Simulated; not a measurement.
# CuGe7O16, PBE +U: a self-consistent calculation at fixed positions

Program: an electronic-structure code (development build), plane waves with its own PAW datasets. The cell is a crystal's, with a point defect. It was generated, and needn't be a real material.

## Input

Lengths are in Å, energies in eV and positions fractional. Keys for the starting density, mixing and convergence are left out.

```yaml
crystal:
  lattice:
    - [4.35620401, 4.35620401, 0.0]
    - [-4.35620401, 4.35620401, 0.0]
    - [0.0, 0.0, 5.7501893]
  atoms:
    - { symbol: Cu, position: [0.0, 0.0, 0.0], spin: -2.26 }
    - { symbol: Ge, position: [0.0, 0.0, 0.5] }
    - { symbol: Ge, position: [0.5, 0.5, 0.0] }
    - { symbol: Ge, position: [0.5, 0.5, 0.5] }
    - { symbol: Ge, position: [0.5, 0.0, 0.25] }
    - { symbol: Ge, position: [0.5, 0.0, 0.75] }
    - { symbol: Ge, position: [0.0, 0.5, 0.25] }
    - { symbol: Ge, position: [0.0, 0.5, 0.75] }
    - { symbol: O, position: [0.319215928, 0.0, 0.0] }
    - { symbol: O, position: [0.304, 0.0, 0.5] }
    - { symbol: O, position: [0.804, 0.5, 0.0] }
    - { symbol: O, position: [0.804, 0.5, 0.5] }
    - { symbol: O, position: [0.680784072, 0.0, 0.0] }
    - { symbol: O, position: [0.696, 0.0, 0.5] }
    - { symbol: O, position: [0.196, 0.5, 0.0] }
    - { symbol: O, position: [0.196, 0.5, 0.5] }
    - { symbol: O, position: [0.5, 0.696, 0.25] }
    - { symbol: O, position: [0.5, 0.696, 0.75] }
    - { symbol: O, position: [0.0, 0.205786472, 0.262482745] }
    - { symbol: O, position: [0.0, 0.205786472, 0.737517255] }
    - { symbol: O, position: [0.5, 0.304, 0.25] }
    - { symbol: O, position: [0.5, 0.304, 0.75] }
    - { symbol: O, position: [0.0, 0.794213528, 0.262482745] }
    - { symbol: O, position: [0.0, 0.794213528, 0.737517255] }
kpoints:
  mp_grid: { grid: [3, 3, 3], shift: [0.0, 0.0, 0.0] }
magnetization:
  spin_polarized: true
scf:
  occupations: { method: fermi_dirac }
  lower_state_search: "off"
hamiltonian:
  pseudopotentials: { kind: paw }
  xc: pbe
  hubbard:
    projectors: all-electron-ortho-atomic
    sites: [{ species: Cu, l: d, u_eff: 2.78 }]
basis:
  ecutwfc: 420
total_charge: -1
```

## Result

- Free energy: -45749.8278 eV per cell, -1906.2428 eV per atom (its zero depends on the PAW datasets)
- Valence electrons: 214
- Spin: collinear

Electrons near each atom are the smooth valence density's integral over a sphere (radii in Å: Cu 1.40, Ge 1.40, O 0.95). The spheres may overlap, only waves up to 11 Å⁻¹ are summed, and the values aren't ionic charges. The spin moments are the program's own, from other spheres that don't overlap.

| Atom | Electrons | Spin moment, μB |
|---|---|---|
| Cu 1 | 19.37 | -0.72 |
| Ge 2 | 14.76 | 0.00 |
| Ge 3 | 14.66 | 0.00 |
| Ge 4 | 14.68 | 0.00 |
| Ge 5 | 14.92 | 0.00 |
| Ge 6 | 14.92 | 0.00 |
| Ge 7 | 14.93 | 0.00 |
| Ge 8 | 14.93 | 0.00 |
| O 9 | 5.85 | -0.07 |
| O 10 | 5.87 | 0.00 |
| O 11 | 5.87 | 0.00 |
| O 12 | 5.88 | -0.03 |
| O 13 | 5.85 | -0.07 |
| O 14 | 5.87 | 0.00 |
| O 15 | 5.87 | 0.00 |
| O 16 | 5.88 | -0.03 |
| O 17 | 5.87 | 0.00 |
| O 18 | 5.87 | 0.00 |
| O 19 | 5.84 | -0.11 |
| O 20 | 5.84 | -0.11 |
| O 21 | 5.87 | 0.00 |
| O 22 | 5.87 | 0.00 |
| O 23 | 5.84 | -0.11 |
| O 24 | 5.84 | -0.11 |

Eigenvalues of the Hubbard occupation matrices (spin up; spin down):

- Cu 1 3d: 0.54 0.73 1.00 1.00 1.00; 0.93 0.99 1.00 1.00 1.00

Long-wave Fourier components of the smooth valence density, as its integral over the cell times exp(-iG·r), in electrons:

| h k l | d, Å | Re | Im |
|---|---|---|---|
| 0 1 0 | 6.161 | 3.87 | 0.00 |
| 1 0 0 | 6.161 | 4.26 | 0.00 |
| 0 0 1 | 5.750 | 3.43 | 0.00 |
| 1 1 0 | 4.356 | 2.97 | 0.00 |
| 1 -1 0 | 4.356 | 2.97 | 0.00 |
| 0 1 1 | 4.204 | 4.75 | 0.00 |
| 0 1 -1 | 4.204 | 4.75 | 0.00 |
| 1 0 1 | 4.204 | 2.56 | 0.00 |
| 1 0 -1 | 4.204 | 2.56 | 0.00 |
| 1 1 1 | 3.472 | 3.76 | 0.00 |
| 1 1 -1 | 3.472 | 3.76 | 0.00 |
| 1 -1 1 | 3.472 | 3.76 | 0.00 |
| 1 -1 -1 | 3.472 | 3.76 | 0.00 |
| 0 2 0 | 3.080 | 88.1 | 0.00 |

This state isn't known to be the ground state.
